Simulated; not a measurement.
# Os4Si4Sm2, PBE: a self-consistent calculation at fixed positions

Program: an electronic-structure code (development build), plane waves with its own PAW datasets. The cell is strained, with displaced atoms. It was generated, and needn't be a real material.

## Input

Lengths are in Å, energies in eV and positions fractional. Keys for the starting density, mixing and convergence are left out.

```yaml
crystal:
  lattice:
    - [-2.125836, 2.196651, 4.963306]
    - [4.237509, -0.038, 0.01008]
    - [2.049836, 6.354938, -4.896068]
  atoms:
    - { symbol: Os, position: [0.154254, 0.254409, 0.636069] }
    - { symbol: Os, position: [0.623611, 0.283635, 0.091936] }
    - { symbol: Os, position: [0.343448, 0.780275, 0.83729] }
    - { symbol: Os, position: [0.888166, 0.75528, 0.38697] }
    - { symbol: Si, position: [0.050577, 0.328025, 0.322097] }
    - { symbol: Si, position: [0.558983, 0.379444, 0.807786] }
    - { symbol: Si, position: [0.419245, 0.634883, 0.205211] }
    - { symbol: Si, position: [0.973991, 0.607979, 0.684415] }
    - { symbol: Sm, position: [0.001954, 0.98912, 0.981717] }
    - { symbol: Sm, position: [0.505879, 0.014469, 0.511889] }
kpoints:
  mp_grid: { grid: [4, 5, 3], shift: [0.0, 0.0, 0.5] }
magnetization:
  spin_polarized: false
scf:
  occupations: { method: fermi_dirac }
  lower_state_search: "off"
hamiltonian:
  pseudopotentials: { kind: paw }
  xc: pbe
basis:
  ecutwfc: 420
```

## Result

- Free energy: -64565.1235 eV per cell, -6456.5124 eV per atom (its zero depends on the PAW datasets)
- Energy extrapolated to zero smearing: -64564.3715 eV per cell
- Valence electrons: 112
- k-points at the start of the run: 31
- Spin: not polarised

Electrons near each atom are the smooth valence density's integral over a sphere (radii in Å: Os 1.40, Si 1.40, Sm 1.40). The spheres may overlap, only waves up to 11 Å⁻¹ are summed, and the values aren't ionic charges.

| Atom | Electrons |
|---|---|
| Os 1 | 15.25 |
| Os 2 | 14.85 |
| Os 3 | 15.24 |
| Os 4 | 15.00 |
| Si 5 | 3.93 |
| Si 6 | 4.28 |
| Si 7 | 3.39 |
| Si 8 | 4.60 |
| Sm 9 | 13.68 |
| Sm 10 | 13.71 |

Long-wave Fourier components of the smooth valence density, as the integral over the cell of the density times exp(-iG·r), in electrons:

| h k l | d, Å | Re | Im |
|---|---|---|---|
| 0 0 1 | 7.804 | -1.55 | 8.70 |
| 1 0 0 | 5.266 | 1.19 | -4.52 |
| 1 0 -1 | 4.951 | -27.1 | 3.67 |
| 1 0 1 | 3.948 | 20.0 | 0.65 |
| 0 1 0 | 3.902 | 16.2 | -0.55 |
| 0 0 2 | 3.902 | 15.2 | 0.90 |
| 1 -1 -1 | 3.888 | 13.0 | -0.63 |
| 1 -1 0 | 3.756 | -0.15 | -7.71 |
| 0 1 1 | 3.711 | -0.47 | 1.17 |
| 1 0 -2 | 3.572 | 1.04 | 2.66 |
| 0 1 -1 | 3.305 | -1.08 | -6.11 |
| 1 -1 -2 | 3.257 | 0.05 | -8.24 |
| 1 -1 1 | 3.037 | -12.1 | -6.57 |
| 0 1 2 | 2.983 | -14.6 | -0.64 |

This state isn't known to be the ground state. Spin polarisation was switched off, and a magnetic state may lie much lower.
